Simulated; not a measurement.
# Li6Be6B6O18, r2SCAN: a self-consistent calculation at fixed positions

Program: an electronic-structure code (development build), plane waves with its own PAW datasets. The cell is a slab in vacuum. It was generated, and needn't be a real material.

## Input

Lengths are in Å, energies in eV and positions fractional. Keys for the starting density, mixing and convergence are left out.

```yaml
crystal:
  lattice:
    - [5.832382, 0.0, 0.0]
    - [1.715185, -4.472804, 0.0]
    - [0.0, 0.0, 28.01882209]
  atoms:
    - { symbol: Li, position: [0.179225, 0.228813, 0.31744898] }
    - { symbol: Li, position: [0.287008, 0.66642, 0.46455915] }
    - { symbol: Li, position: [0.386793, 0.091419, 0.6070344] }
    - { symbol: Li, position: [0.906028, 0.187642, 0.39222418] }
    - { symbol: Li, position: [0.008294, 0.626009, 0.53579517] }
    - { symbol: Li, position: [0.113335, 0.048391, 0.67993963] }
    - { symbol: Be, position: [0.429249, 0.095787, 0.40663918] }
    - { symbol: Be, position: [0.524239, 0.529904, 0.55167623] }
    - { symbol: Be, position: [0.619556, 0.946307, 0.6966325] }
    - { symbol: Be, position: [0.662685, 0.332104, 0.3033675] }
    - { symbol: Be, position: [0.783392, 0.74619, 0.44847733] }
    - { symbol: Be, position: [0.872022, 0.173212, 0.58990163] }
    - { symbol: B, position: [0.336652, 0.633231, 0.36590398] }
    - { symbol: B, position: [0.44419, 0.068697, 0.50968612] }
    - { symbol: B, position: [0.536638, 0.48451, 0.65155831] }
    - { symbol: B, position: [0.781787, 0.760124, 0.34814336] }
    - { symbol: B, position: [0.882251, 0.220419, 0.48994117] }
    - { symbol: B, position: [0.971202, 0.614501, 0.63593399] }
    - { symbol: O, position: [0.275134, 0.960338, 0.37153945] }
    - { symbol: O, position: [0.377748, 0.382963, 0.51687643] }
    - { symbol: O, position: [0.476494, 0.811694, 0.65962122] }
    - { symbol: O, position: [0.828762, 0.474538, 0.33642292] }
    - { symbol: O, position: [0.926116, 0.881024, 0.48436728] }
    - { symbol: O, position: [0.048911, 0.317765, 0.62596994] }
    - { symbol: O, position: [0.350456, 0.458787, 0.40336635] }
    - { symbol: O, position: [0.444947, 0.866756, 0.54579282] }
    - { symbol: O, position: [0.552015, 0.315048, 0.68970773] }
    - { symbol: O, position: [0.752542, 0.98879, 0.30875743] }
    - { symbol: O, position: [0.854202, 0.391489, 0.4541296] }
    - { symbol: O, position: [0.944519, 0.826684, 0.59606978] }
    - { symbol: O, position: [0.740706, 0.904749, 0.39400376] }
    - { symbol: O, position: [0.83522, 0.334042, 0.53698449] }
    - { symbol: O, position: [0.942308, 0.76783, 0.68041232] }
    - { symbol: O, position: [0.368857, 0.522535, 0.32065463] }
    - { symbol: O, position: [0.479082, 0.960739, 0.46231008] }
    - { symbol: O, position: [0.555866, 0.385907, 0.60766785] }
kpoints:
  mp_grid: { grid: [4, 4, 1], shift: [0.0, 0.0, 0.0] }
magnetization:
  spin_polarized: false
scf:
  occupations: { method: methfessel_paxton, width: 0.0523 }
  lower_state_search: "off"
hamiltonian:
  pseudopotentials: { kind: paw }
  xc: r2scan
efield:
  axis: 3
  dipole_correction: true
basis:
  ecutwfc: 500
```

## Result

- Free energy: -13007.1819 eV per cell, -361.3106 eV per atom (its zero depends on the PAW datasets)
- Energy extrapolated to zero smearing: -13007.1819 eV per cell
- Valence electrons: 156
- k-points at the start of the run: 10
- Spin: not polarised

Electrons near each atom are the smooth valence density's integral over a sphere (radii in Å: Li 1.40, Be 1.31, B 1.15, O 0.95). The spheres may overlap, only waves up to 11 Å⁻¹ are summed, and the values aren't ionic charges.

| Atom | Electrons |
|---|---|
| Li 1 | 3.06 |
| Li 2 | 3.45 |
| Li 3 | 3.62 |
| Li 4 | 3.46 |
| Li 5 | 3.78 |
| Li 6 | 3.19 |
| Be 7 | 4.07 |
| Be 8 | 4.44 |
| Be 9 | 3.01 |
| Be 10 | 3.61 |
| Be 11 | 4.29 |
| Be 12 | 3.83 |
| B 13 | 5.22 |
| B 14 | 4.85 |
| B 15 | 5.42 |
| B 16 | 4.70 |
| B 17 | 5.06 |
| B 18 | 4.80 |
| O 19 | 5.90 |
| O 20 | 5.94 |
| O 21 | 5.88 |
| O 22 | 5.99 |
| O 23 | 5.88 |
| O 24 | 5.96 |
| O 25 | 5.99 |
| O 26 | 5.97 |
| O 27 | 5.95 |
| O 28 | 5.84 |
| O 29 | 6.06 |
| O 30 | 5.90 |
| O 31 | 5.96 |
| O 32 | 5.98 |
| O 33 | 5.85 |
| O 34 | 5.94 |
| O 35 | 5.98 |
| O 36 | 6.05 |

Long-wave Fourier components of the smooth valence density, as its integral over the cell times exp(-iG·r), in electrons:

| h k l | d, Å | Re | Im |
|---|---|---|---|
| 0 0 1 | 28.019 | -113 | -0.13 |
| 0 0 2 | 14.009 | 24.6 | -0.28 |
| 0 0 3 | 9.340 | 31.8 | 0.83 |
| 0 0 4 | 7.005 | -23.6 | -0.69 |
| 0 0 5 | 5.604 | -13.8 | -0.18 |
| 1 0 0 | 5.446 | -8.31 | 11.2 |
| 1 0 1 | 5.346 | 5.37 | -6.23 |
| 1 0 -1 | 5.346 | 4.96 | -7.44 |
| 1 0 2 | 5.076 | 1.17 | -2.48 |
| 1 0 -2 | 5.076 | -0.11 | 1.37 |
| 1 0 3 | 4.704 | -4.01 | 4.68 |
| 1 0 -3 | 4.704 | -0.88 | -1.06 |
| 0 0 6 | 4.670 | 29.1 | 0.81 |
| 0 1 0 | 4.473 | -1.37 | 0.90 |

This state isn't known to be the ground state.
